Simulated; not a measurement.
# Hg2, r2SCAN: a self-consistent calculation at fixed positions

Program: an electronic-structure code (development build), plane waves with its own PAW datasets. The cell is a known structure type with other elements put in, then strained and with its atoms displaced. It was generated, and needn't be a real material.

## Input

Lengths are in Å, energies in eV and positions fractional. Keys for the starting density, mixing and convergence are left out.

```yaml
crystal:
  lattice:
    - [1.573793, 2.649034, -0.022282]
    - [-1.497145, 2.604782, -0.059595]
    - [0.070369, -0.089149, 5.779842]
  atoms:
    - { symbol: Hg, position: [0.332205, 0.361651, 0.246812] }
    - { symbol: Hg, position: [0.685794, 0.607635, 0.740258] }
kpoints:
  mp_grid: { grid: [7, 7, 3], shift: [0.5, 0.0, 0.0] }
magnetization:
  spin_polarized: false
scf:
  occupations: { method: fermi_dirac }
  lower_state_search: "off"
hamiltonian:
  pseudopotentials: { kind: paw }
  xc: r2scan
basis:
  ecutwfc: 500
```

## Result

- Free energy: -27655.5253 eV per cell, -13827.7626 eV per atom (its zero depends on the PAW datasets)
- Energy extrapolated to zero smearing: -27655.5119 eV per cell
- Valence electrons: 40
- k-points at the start of the run: 74
- Spin: not polarised

Electrons near each atom are the smooth valence density's integral over a sphere (radii in Å: Hg 1.40). The spheres may overlap, only waves up to 11 Å⁻¹ are summed, and the values aren't ionic charges.

| Atom | Electrons |
|---|---|
| Hg 1 | 18.58 |
| Hg 2 | 18.58 |

Long-wave Fourier components of the smooth valence density, as its integral over the cell times exp(-iG·r), in electrons:

| h k l | d, Å | Re | Im |
|---|---|---|---|
| 0 0 1 | 5.776 | -0.71 | -0.03 |
| 0 0 2 | 2.888 | -24.2 | -1.97 |
| 1 0 0 | 2.684 | -10.0 | 0.57 |
| 1 1 0 | 2.625 | -6.79 | -0.27 |
| 0 1 0 | 2.616 | -15.7 | -1.52 |
| 1 0 1 | 2.440 | -18.1 | 0.29 |
| 1 0 -1 | 2.429 | 18.3 | -1.78 |
| 1 1 -1 | 2.419 | -19.1 | 0.01 |
| 0 1 -1 | 2.417 | 14.4 | 0.80 |
| 1 1 1 | 2.362 | 18.7 | 1.51 |
| 0 1 1 | 2.351 | -13.2 | -1.82 |
| 0 1 -2 | 1.976 | 10.5 | 0.16 |
| 1 1 -2 | 1.974 | 5.28 | -0.22 |
| 1 0 2 | 1.972 | 7.31 | 0.18 |

This state isn't known to be the ground state.
